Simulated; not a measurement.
# SiNb, r2SCAN: a self-consistent calculation at fixed positions

Program: an electronic-structure code (development build), plane waves with its own PAW datasets. The system is an isolated atom, molecule or cluster in a periodic box.

## Input

Lengths are in Å, energies in eV and positions fractional. Keys for the starting density, mixing and convergence are left out.

```yaml
crystal:
  lattice:
    - [13.794778, 0.0, 0.0]
    - [0.0, 12.236506, 0.0]
    - [0.0, 0.0, 12.509914]
  atoms:
    - { symbol: Si, position: [0.485728, 0.345202, 0.585753] }
    - { symbol: Nb, position: [0.339013, 0.427743, 0.516297] }
kpoints:
  mp_grid: { grid: [1, 1, 1], shift: [0.0, 0.0, 0.0] }
magnetization:
  spin_polarized: false
scf:
  occupations: { method: fermi_dirac }
  lower_state_search: "off"
hamiltonian:
  pseudopotentials: { kind: paw }
  xc: r2scan
basis:
  ecutwfc: 500
```

## Result

- Free energy: -5193.0439 eV per cell, -2596.5219 eV per atom (its zero depends on the PAW datasets)
- Energy extrapolated to zero smearing: -5192.9082 eV per cell
- Valence electrons: 17
- k-points at the start of the run: 1
- Spin: not polarised

Electrons near each atom are the smooth valence density's integral over a sphere (radii in Å: Si 1.40, Nb 1.40). The spheres may overlap, only waves up to 11 Å⁻¹ are summed, and the values aren't ionic charges.

| Atom | Electrons |
|---|---|
| Si 1 | 2.93 |
| Nb 2 | 11.10 |

Long-wave Fourier components of the smooth valence density, as its integral over the cell times exp(-iG·r), in electrons:

| h k l | d, Å | Re | Im |
|---|---|---|---|
| 1 0 0 | 13.795 | -10.5 | -10.7 |
| 0 0 1 | 12.510 | -15.5 | 3.28 |
| 0 1 0 | 12.236 | -13.1 | -8.59 |
| 1 0 1 | 9.267 | 10.6 | 7.60 |
| 1 0 -1 | 9.267 | 8.19 | 12.7 |
| 1 1 0 | 9.154 | 3.03 | 14.9 |
| 1 -1 0 | 9.154 | 12.3 | 3.28 |
| 0 1 1 | 8.748 | 14.2 | 5.55 |
| 0 1 -1 | 8.748 | 10.1 | 9.79 |
| 1 1 1 | 7.388 | -5.27 | -12.7 |
| 1 1 -1 | 7.388 | 0.07 | -14.7 |
| 1 -1 1 | 7.388 | -10.6 | -1.45 |
| 1 -1 -1 | 7.388 | -12.1 | -5.75 |
| 2 0 0 | 6.897 | -1.50 | 10.5 |

This state isn't known to be the ground state.
